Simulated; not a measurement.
# SiNiSb, HSE06: a self-consistent calculation at fixed positions

Program: an electronic-structure code (development build), plane waves with its own PAW datasets. The cell is a known structure type with other elements put in, then strained and with its atoms displaced. It was generated, and needn't be a real material.

## Input

Lengths are in Å, energies in eV and positions fractional. Keys for the starting density, mixing and convergence are left out.

```yaml
crystal:
  lattice:
    - [-0.017482, 2.937406, 2.981412]
    - [2.947439, -0.004505, 2.968435]
    - [2.947885, 2.924875, -0.004951]
  atoms:
    - { symbol: Si, position: [0.496865, 0.526503, 0.512257] }
    - { symbol: Ni, position: [0.237144, 0.24865, 0.24941] }
    - { symbol: Sb, position: [0.980106, 0.998548, 0.010249] }
kpoints:
  mp_grid: { grid: [3, 3, 3], shift: [0, 0, 0] }
magnetization:
  spin_polarized: false
scf:
  occupations: { method: cold, width: 0.2831 }
hamiltonian:
  pseudopotentials: { kind: paw }
  xc: hse06
basis:
  ecutwfc: 420
```

## Result

The hybrid ran on the mesh above. Its free energy and density were then corrected to a 5×5×5 mesh, by adding the change that a PBE run showed between the two meshes.

- Free energy: -12962.6336 eV per cell, -4320.8779 eV per atom (its zero depends on the PAW datasets)
- Valence electrons: 37
- k-points at the start of the run: 14
- Spin: not polarised

Electrons near each atom are the smooth valence density's integral over a sphere (radii in Å: Si 1.40, Ni 1.38, Sb 1.40). The spheres may overlap, only waves up to 11 Å⁻¹ are summed, and the values aren't ionic charges.

| Atom | Electrons |
|---|---|
| Si 1 | 3.25 |
| Ni 2 | 18.12 |
| Sb 3 | 13.29 |

Long-wave Fourier components of the smooth valence density, as its integral over the cell times exp(-iG·r), in electrons:

| h k l | d, Å | Re | Im |
|---|---|---|---|
| 1 0 0 | 3.429 | 9.45 | -13.3 |
| 0 0 1 | 3.410 | 8.38 | -15.0 |
| 0 1 0 | 3.409 | 8.49 | -14.2 |
| 1 1 1 | 3.402 | 6.98 | 15.4 |
| 1 1 0 | 2.977 | -3.90 | -0.19 |
| 0 1 1 | 2.956 | -3.93 | -0.89 |
| 1 0 1 | 2.933 | -3.88 | -0.68 |
| 1 0 -1 | 2.104 | 17.1 | 2.02 |
| 2 1 1 | 2.092 | 16.8 | 3.06 |
| 1 2 1 | 2.091 | 17.0 | 1.57 |
| 1 -1 0 | 2.088 | 17.0 | 1.50 |
| 0 1 -1 | 2.087 | 17.0 | 0.50 |
| 1 1 2 | 2.076 | 16.9 | 1.06 |
| 2 1 0 | 1.797 | 3.44 | 10.6 |

This state isn't known to be the ground state.
